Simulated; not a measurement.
# Sb4Te8Sn2, a composed functional: a self-consistent calculation at fixed positions

Program: an electronic-structure code (development build), plane waves with its own PAW datasets. The cell is a slab in vacuum. It was generated, and needn't be a real material.

## Input

Lengths are in Å, energies in eV and positions fractional. Keys for the starting density, mixing and convergence are left out.

```yaml
crystal:
  lattice:
    - [4.362339, 0.0, 0.0]
    - [-0.17364, 13.826612, 0.0]
    - [0.0, 0.0, 23.68146724]
  atoms:
    - { symbol: Sb, position: [0.40882, 0.706939, 0.35893046] }
    - { symbol: Sb, position: [0.949748, 0.763488, 0.51306211] }
    - { symbol: Sb, position: [0.387464, 0.326862, 0.4010092] }
    - { symbol: Sb, position: [0.999812, 0.367347, 0.55312731] }
    - { symbol: Te, position: [0.90047, 0.571222, 0.41750147] }
    - { symbol: Te, position: [0.472371, 0.644862, 0.58112265] }
    - { symbol: Te, position: [0.441754, 0.484429, 0.48221155] }
    - { symbol: Te, position: [0.014404, 0.541828, 0.64106954] }
    - { symbol: Sn, position: [0.886415, 0.999658, 0.38131951] }
    - { symbol: Sn, position: [0.48482, 0.056744, 0.52942047] }
    - { symbol: Te, position: [0.969418, 0.184798, 0.46928299] }
    - { symbol: Te, position: [0.50353, 0.236794, 0.62343164] }
    - { symbol: Te, position: [0.453311, 0.894856, 0.45184205] }
    - { symbol: Te, position: [0.989522, 0.936606, 0.59860751] }
kpoints:
  mp_grid: { grid: [4, 2, 1], shift: [0.0, 0.5, 0.0] }
magnetization:
  spin_polarized: false
scf:
  occupations: { method: fermi_dirac }
  lower_state_search: "off"
hamiltonian:
  pseudopotentials: { kind: paw }
  xc: { exchange: slater, correlation: lyp }
efield:
  axis: 3
  dipole_correction: true
  amplitude: 0.094
basis:
  ecutwfc: 420
```

## Result

- Free energy: -90837.0955 eV per cell, -6488.3640 eV per atom (its zero depends on the PAW datasets)
- Energy extrapolated to zero smearing: -90836.9562 eV per cell
- Valence electrons: 216
- k-points at the start of the run: 4
- Spin: not polarised

Electrons near each atom are the smooth valence density's integral over a sphere (radii in Å: Sb 1.40, Te 1.40, Sn 1.40). The spheres may overlap, only waves up to 11 Å⁻¹ are summed, and the values aren't ionic charges.

| Atom | Electrons |
|---|---|
| Sb 1 | 12.85 |
| Sb 2 | 12.91 |
| Sb 3 | 12.87 |
| Sb 4 | 12.84 |
| Te 5 | 13.99 |
| Te 6 | 13.99 |
| Te 7 | 14.08 |
| Te 8 | 13.97 |
| Sn 9 | 12.03 |
| Sn 10 | 12.08 |
| Te 11 | 13.97 |
| Te 12 | 13.90 |
| Te 13 | 14.03 |
| Te 14 | 13.94 |

Long-wave Fourier components of the smooth valence density, as its integral over the cell times exp(-iG·r), in electrons:

| h k l | d, Å | Re | Im |
|---|---|---|---|
| 0 0 1 | 23.681 | -182 | 2.00 |
| 0 1 0 | 13.827 | -12.8 | 7.49 |
| 0 1 1 | 11.940 | 16.4 | -10.7 |
| 0 1 -1 | 11.940 | 0.34 | 1.57 |
| 0 0 2 | 11.841 | 100 | -1.91 |
| 0 1 2 | 8.994 | -6.75 | 4.46 |
| 0 1 -2 | 8.994 | 9.47 | -7.60 |
| 0 0 3 | 7.894 | -16.2 | -0.75 |
| 0 2 0 | 6.913 | 9.57 | -6.45 |
| 0 1 3 | 6.855 | -9.25 | 6.03 |
| 0 1 -3 | 6.855 | -8.33 | 4.86 |
| 0 2 1 | 6.636 | -5.76 | 6.11 |
| 0 2 -1 | 6.636 | -11.5 | -1.21 |
| 0 2 2 | 5.970 | 1.74 | 4.13 |

This state isn't known to be the ground state.
